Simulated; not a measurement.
# Hf2, a composed functional: a self-consistent calculation at fixed positions

Program: an electronic-structure code (development build), plane waves with its own PAW datasets. The cell is a crystal's, with a point defect. It was generated, and needn't be a real material.

## Input

Lengths are in Å, energies in eV and positions fractional. Keys for the starting density, mixing and convergence are left out.

```yaml
crystal:
  lattice:
    - [-0.047661, 3.229958, 0.007383]
    - [3.191488, -0.047661, -0.034421]
    - [1.633736, 1.577889, -5.734369]
  atoms:
    - { symbol: Hf, position: [0.351515, 0.560437, 0.240562] }
    - { symbol: Hf, position: [0.722841, 0.665249, 0.635268] }
kpoints:
  mp_grid: { grid: [6, 6, 3], shift: [0.5, 0.5, 0.0] }
magnetization:
  spin_polarized: false
scf:
  occupations: { method: gaussian, width: 0.0785 }
  lower_state_search: "off"
hamiltonian:
  pseudopotentials: { kind: paw }
  xc: { exchange: r2scan, correlation: pbesol }
basis:
  ecutwfc: 500
```

## Result

- Free energy: -31488.4122 eV per cell, -15744.2061 eV per atom (its zero depends on the PAW datasets)
- Energy extrapolated to zero smearing: -31488.4105 eV per cell
- Valence electrons: 52
- k-points at the start of the run: 54
- Spin: not polarised

Electrons near each atom are the smooth valence density's integral over a sphere (radii in Å: Hf 1.40). The spheres may overlap, only waves up to 11 Å⁻¹ are summed, and the values aren't ionic charges.

| Atom | Electrons |
|---|---|
| Hf 1 | 23.82 |
| Hf 2 | 23.82 |

Long-wave Fourier components of the smooth valence density, as its integral over the cell times exp(-iG·r), in electrons:

| h k l | d, Å | Re | Im |
|---|---|---|---|
| 0 0 1 | 5.720 | -13.9 | -5.70 |
| 1 0 0 | 3.111 | -13.4 | 3.19 |
| 1 0 1 | 3.104 | -25.8 | -4.08 |
| 0 1 1 | 3.090 | 0.16 | -0.05 |
| 0 1 0 | 3.056 | -25.1 | 21.6 |
| 0 0 2 | 2.860 | -18.6 | -18.4 |
| 0 1 2 | 2.473 | 28.1 | 2.01 |
| 1 0 -1 | 2.469 | 24.2 | -17.4 |
| 1 0 2 | 2.459 | 22.3 | 13.6 |
| 0 1 -1 | 2.421 | 8.24 | -16.2 |
| 1 -1 0 | 2.304 | 16.8 | 8.67 |
| 1 1 1 | 2.236 | 21.5 | -13.3 |
| 1 -1 -1 | 2.151 | -24.0 | -2.06 |
| 1 -1 1 | 2.123 | 8.28 | 9.72 |

This state isn't known to be the ground state.
